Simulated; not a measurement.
# Cs4Cl12Ni3Be, RPBE +U: a self-consistent calculation at fixed positions

Program: an electronic-structure code (development build), plane waves with its own PAW datasets. The cell is a crystal's, with a point defect. It was generated, and needn't be a real material.

## Input

Lengths are in Å, energies in eV and positions fractional. Keys for the starting density, mixing and convergence are left out.

```yaml
crystal:
  lattice:
    - [3.852211, 6.363653, -0.017083]
    - [-3.553289, 6.191071, 0.167755]
    - [-0.308147, 0.145024, 11.829406]
  atoms:
    - { symbol: Cs, position: [0.337777, 0.329801, 0.375054] }
    - { symbol: Cs, position: [0.339811, 0.320826, 0.881744] }
    - { symbol: Cs, position: [0.660254, 0.679736, 0.117076] }
    - { symbol: Cs, position: [0.670849, 0.677039, 0.622731] }
    - { symbol: Cl, position: [0.146472, 0.158364, 0.123501] }
    - { symbol: Cl, position: [0.161257, 0.15928, 0.624712] }
    - { symbol: Cl, position: [0.847094, 0.323498, 0.37727] }
    - { symbol: Cl, position: [0.84497, 0.311153, 0.881331] }
    - { symbol: Cl, position: [0.688112, 0.170697, 0.131566] }
    - { symbol: Cl, position: [0.693469, 0.152893, 0.622218] }
    - { symbol: Cl, position: [0.846548, 0.84433, 0.369739] }
    - { symbol: Cl, position: [0.843741, 0.833604, 0.874595] }
    - { symbol: Cl, position: [0.147121, 0.686549, 0.126179] }
    - { symbol: Cl, position: [0.152885, 0.689779, 0.616279] }
    - { symbol: Cl, position: [0.314316, 0.841779, 0.375902] }
    - { symbol: Cl, position: [0.310013, 0.849949, 0.878784] }
    - { symbol: Ni, position: [0.00571, 0.010808, 0.996796], spin: 2.0 }
    - { symbol: Ni, position: [0.988763, 0.993486, 0.50377], spin: -2.0 }
    - { symbol: Ni, position: [0.00135, 0.999872, 0.258141], spin: 2.0 }
    - { symbol: Be, position: [0.989761, 0.017715, 0.748625] }
kpoints:
  mp_grid: { grid: [3, 3, 2], shift: [0.5, 0.0, 0.5] }
magnetization:
  spin_polarized: true
scf:
  occupations: { method: methfessel_paxton, width: 0.2355 }
hamiltonian:
  pseudopotentials: { kind: paw }
  xc: rpbe
  hubbard:
    projectors: all-electron-ortho-atomic
    sites: [{ species: Ni, l: d, u: 7.75, j: 0.88 }]
basis:
  ecutwfc: 420
```

## Result

- Free energy: -53370.6097 eV per cell, -2668.5305 eV per atom (its zero depends on the PAW datasets)
- Energy extrapolated to zero smearing: -53370.6097 eV per cell
- Valence electrons: 176
- k-points at the start of the run: 9
- Spin: collinear
- Total spin moment of the cell: about 2.0 μB

Electrons near each atom are the smooth valence density's integral over a sphere (radii in Å: Cs 1.40, Cl 1.28, Ni 1.38, Be 1.31). The spheres may overlap, only waves up to 11 Å⁻¹ are summed, and the values aren't ionic charges. The spin moments are the program's own, from other spheres that don't overlap.

| Atom | Electrons | Spin moment, μB |
|---|---|---|
| Cs 1 | 6.70 | 0.00 |
| Cs 2 | 6.70 | 0.00 |
| Cs 3 | 6.70 | 0.00 |
| Cs 4 | 6.70 | 0.00 |
| Cl 5 | 6.29 | 0.06 |
| Cl 6 | 6.22 | -0.03 |
| Cl 7 | 6.25 | 0.00 |
| Cl 8 | 6.27 | 0.03 |
| Cl 9 | 6.25 | 0.05 |
| Cl 10 | 6.25 | -0.03 |
| Cl 11 | 6.29 | 0.00 |
| Cl 12 | 6.22 | 0.03 |
| Cl 13 | 6.26 | 0.05 |
| Cl 14 | 6.27 | -0.03 |
| Cl 15 | 6.26 | 0.00 |
| Cl 16 | 6.24 | 0.03 |
| Ni 17 | 17.11 | 1.74 |
| Ni 18 | 17.11 | -1.74 |
| Ni 19 | 17.07 | 1.75 |
| Be 20 | 1.22 | 0.00 |

Long-wave Fourier components of the smooth valence density, as its integral over the cell times exp(-iG·r), in electrons:

| h k l | d, Å | Re | Im |
|---|---|---|---|
| 0 0 1 | 11.815 | -0.64 | -16.0 |
| 1 0 0 | 6.506 | 55.8 | 0.98 |
| 1 1 0 | 6.271 | 53.3 | -0.30 |
| 0 1 0 | 6.238 | 55.4 | -0.43 |
| 0 0 2 | 5.907 | 17.5 | 1.54 |
| 1 0 -1 | 5.778 | -0.64 | 13.0 |
| 0 1 1 | 5.650 | -0.94 | -15.7 |
| 1 0 1 | 5.623 | -1.25 | -16.0 |
| 1 1 1 | 5.600 | -0.50 | -19.8 |
| 1 1 -1 | 5.480 | -1.25 | 11.3 |
| 0 1 -1 | 5.392 | -0.73 | 11.3 |
| 1 0 -2 | 4.445 | 11.2 | -0.79 |
| 0 1 2 | 4.416 | 16.4 | 1.12 |
| 1 1 2 | 4.357 | 12.6 | 0.20 |

This state isn't known to be the ground state.
